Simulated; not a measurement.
# Ga2CaAl2Li2GeTeO6, r2SCAN: a self-consistent calculation at fixed positions

Program: an electronic-structure code (development build), plane waves with its own PAW datasets. The cell is a stack of two films. It was generated, and needn't be a real material.

## Input

Lengths are in Å, energies in eV and positions fractional. Keys for the starting density, mixing and convergence are left out.

```yaml
crystal:
  lattice:
    - [4.574034, 0.035351, 0.083947]
    - [2.248002, -5.334878, -0.053255]
    - [0.166277, 0.170914, 9.663804]
  atoms:
    - { symbol: Ga, position: [0.591954, 0.421842, 0.427914] }
    - { symbol: Ga, position: [0.982926, 0.731524, 0.040821] }
    - { symbol: Ca, position: [0.268872, 0.082383, 0.225466] }
    - { symbol: Al, position: [0.016306, 0.646378, 0.338494] }
    - { symbol: Al, position: [0.603601, 0.485659, 0.14318] }
    - { symbol: Li, position: [0.478922, 0.758578, 0.526985] }
    - { symbol: Li, position: [0.176774, 0.470546, 0.63309] }
    - { symbol: Ge, position: [0.511785, 0.810868, 0.815103] }
    - { symbol: Te, position: [0.83229, 0.100619, 0.806469] }
    - { symbol: O, position: [0.538193, 0.075161, 0.912419] }
    - { symbol: O, position: [0.782032, 0.45677, 0.93434] }
    - { symbol: O, position: [0.114838, 0.843447, 0.929193] }
    - { symbol: O, position: [0.514587, 0.475658, 0.691865] }
    - { symbol: O, position: [0.179845, 0.090927, 0.72394] }
    - { symbol: O, position: [0.772596, 0.860893, 0.704677] }
kpoints:
  mp_grid: { grid: [4, 4, 2], shift: [0.0, 0.5, 0.5] }
magnetization:
  spin_polarized: false
scf:
  occupations: { method: fermi_dirac }
  lower_state_search: "off"
hamiltonian:
  pseudopotentials: { kind: paw }
  xc: r2scan
basis:
  ecutwfc: 500
```

## Result

- Free energy: -25591.8504 eV per cell, -1706.1234 eV per atom (its zero depends on the PAW datasets)
- Energy extrapolated to zero smearing: -25591.7856 eV per cell
- Valence electrons: 114
- k-points at the start of the run: 16
- Spin: not polarised

Electrons near each atom are the smooth valence density's integral over a sphere (radii in Å: Ga 1.40, Ca 1.40, Al 1.40, Li 1.40, Ge 1.40, Te 1.40, O 0.95). The spheres may overlap, only waves up to 11 Å⁻¹ are summed, and the values aren't ionic charges.

| Atom | Electrons |
|---|---|
| Ga 1 | 11.98 |
| Ga 2 | 13.59 |
| Ca 3 | 8.36 |
| Al 4 | 1.88 |
| Al 5 | 1.95 |
| Li 6 | 2.97 |
| Li 7 | 3.57 |
| Ge 8 | 14.34 |
| Te 9 | 16.01 |
| O 10 | 6.01 |
| O 11 | 5.55 |
| O 12 | 6.13 |
| O 13 | 5.60 |
| O 14 | 5.93 |
| O 15 | 6.03 |

Long-wave Fourier components of the smooth valence density, as its integral over the cell times exp(-iG·r), in electrons:

| h k l | d, Å | Re | Im |
|---|---|---|---|
| 0 0 1 | 9.655 | 19.2 | 31.5 |
| 0 1 0 | 5.350 | 10.4 | 9.59 |
| 0 0 2 | 4.827 | -11.7 | 19.1 |
| 0 1 -1 | 4.750 | 22.4 | -2.25 |
| 0 1 1 | 4.611 | 11.1 | 29.7 |
| 1 0 0 | 4.226 | -8.02 | 13.2 |
| 1 1 0 | 4.183 | 11.5 | -2.93 |
| 1 0 1 | 3.939 | 3.25 | -2.84 |
| 1 1 1 | 3.864 | -6.55 | 11.4 |
| 1 1 -1 | 3.812 | -10.0 | 1.36 |
| 1 0 -1 | 3.807 | 29.9 | 7.50 |
| 0 1 -2 | 3.648 | -27.3 | 3.63 |
| 0 1 2 | 3.523 | -17.5 | 14.2 |
| 1 0 2 | 3.255 | -6.48 | -8.36 |

This state isn't known to be the ground state.
